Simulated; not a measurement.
# AgAlS2Li2Rh2Sn8, a composed functional: a self-consistent calculation at fixed positions

Program: an electronic-structure code (development build), plane waves with its own PAW datasets. The cell is a stack of two films. It was generated, and needn't be a real material.

## Input

Lengths are in Å, energies in eV and positions fractional. Keys for the starting density, mixing and convergence are left out.

```yaml
crystal:
  lattice:
    - [6.226591, 0.127265, 0.042129]
    - [-0.13509, -6.860163, -0.043478]
    - [0.055132, 0.053601, 8.186087]
  atoms:
    - { symbol: Ag, position: [0.150278, 0.477823, 0.119904] }
    - { symbol: Al, position: [0.831646, 0.924222, 0.103551] }
    - { symbol: S, position: [0.142969, 0.114047, 0.098587] }
    - { symbol: S, position: [0.519955, 0.721581, 0.085786] }
    - { symbol: Li, position: [0.487308, 0.472573, 0.360943] }
    - { symbol: Li, position: [0.974632, 0.98381, 0.360588] }
    - { symbol: Rh, position: [0.984764, 0.973381, 0.704571] }
    - { symbol: Rh, position: [0.491712, 0.50339, 0.706023] }
    - { symbol: Sn, position: [0.129632, 0.330926, 0.521004] }
    - { symbol: Sn, position: [0.662365, 0.141017, 0.559339] }
    - { symbol: Sn, position: [0.813537, 0.644372, 0.554613] }
    - { symbol: Sn, position: [0.335644, 0.839403, 0.546132] }
    - { symbol: Sn, position: [0.167402, 0.65765, 0.867225] }
    - { symbol: Sn, position: [0.663084, 0.830413, 0.876454] }
    - { symbol: Sn, position: [0.831949, 0.329042, 0.887934] }
    - { symbol: Sn, position: [0.310288, 0.151845, 0.87272] }
kpoints:
  mp_grid: { grid: [3, 3, 3], shift: [0.5, 0.0, 0.0] }
magnetization:
  spin_polarized: false
scf:
  occupations: { method: fermi_dirac }
  lower_state_search: "off"
hamiltonian:
  pseudopotentials: { kind: paw }
  xc:
    exchange: { pbe: { weight: 1.0, kappa: 0.644, mu: 0.189 } }
    correlation: pbesol
basis:
  ecutwfc: 420
```

## Result

- Free energy: -71115.3185 eV per cell, -4444.7074 eV per atom (its zero depends on the PAW datasets)
- Energy extrapolated to zero smearing: -71115.1887 eV per cell
- Valence electrons: 186
- k-points at the start of the run: 14
- Spin: not polarised

Electrons near each atom are the smooth valence density's integral over a sphere (radii in Å: Ag 1.40, Al 1.40, S 1.32, Li 1.40, Rh 1.40, Sn 1.40). The spheres may overlap, only waves up to 11 Å⁻¹ are summed, and the values aren't ionic charges.

| Atom | Electrons |
|---|---|
| Ag 1 | 18.17 |
| Al 2 | 2.47 |
| S 3 | 5.69 |
| S 4 | 5.68 |
| Li 5 | 2.61 |
| Li 6 | 2.90 |
| Rh 7 | 16.43 |
| Rh 8 | 16.37 |
| Sn 9 | 12.21 |
| Sn 10 | 12.31 |
| Sn 11 | 12.37 |
| Sn 12 | 12.26 |
| Sn 13 | 12.43 |
| Sn 14 | 12.95 |
| Sn 15 | 12.21 |
| Sn 16 | 12.56 |

Long-wave Fourier components of the smooth valence density, as its integral over the cell times exp(-iG·r), in electrons:

| h k l | d, Å | Re | Im |
|---|---|---|---|
| 0 0 1 | 8.185 | -1.00 | 57.1 |
| 0 1 0 | 6.856 | -11.2 | 3.04 |
| 1 0 0 | 6.223 | 10.8 | -13.0 |
| 0 1 -1 | 5.288 | -3.47 | -10.4 |
| 0 1 1 | 5.224 | -14.1 | 9.48 |
| 1 0 1 | 4.985 | -5.72 | -19.0 |
| 1 0 -1 | 4.923 | 17.7 | -4.81 |
| 1 -1 0 | 4.702 | 8.30 | 21.4 |
| 1 1 0 | 4.519 | -2.17 | 2.24 |
| 1 -1 1 | 4.110 | 5.55 | 23.9 |
| 0 0 2 | 4.093 | 15.5 | -14.2 |
| 1 -1 -1 | 4.045 | -17.5 | -0.93 |
| 1 1 1 | 3.958 | -10.4 | 22.1 |
| 1 1 -1 | 3.954 | -14.9 | -16.4 |

This state isn't known to be the ground state.
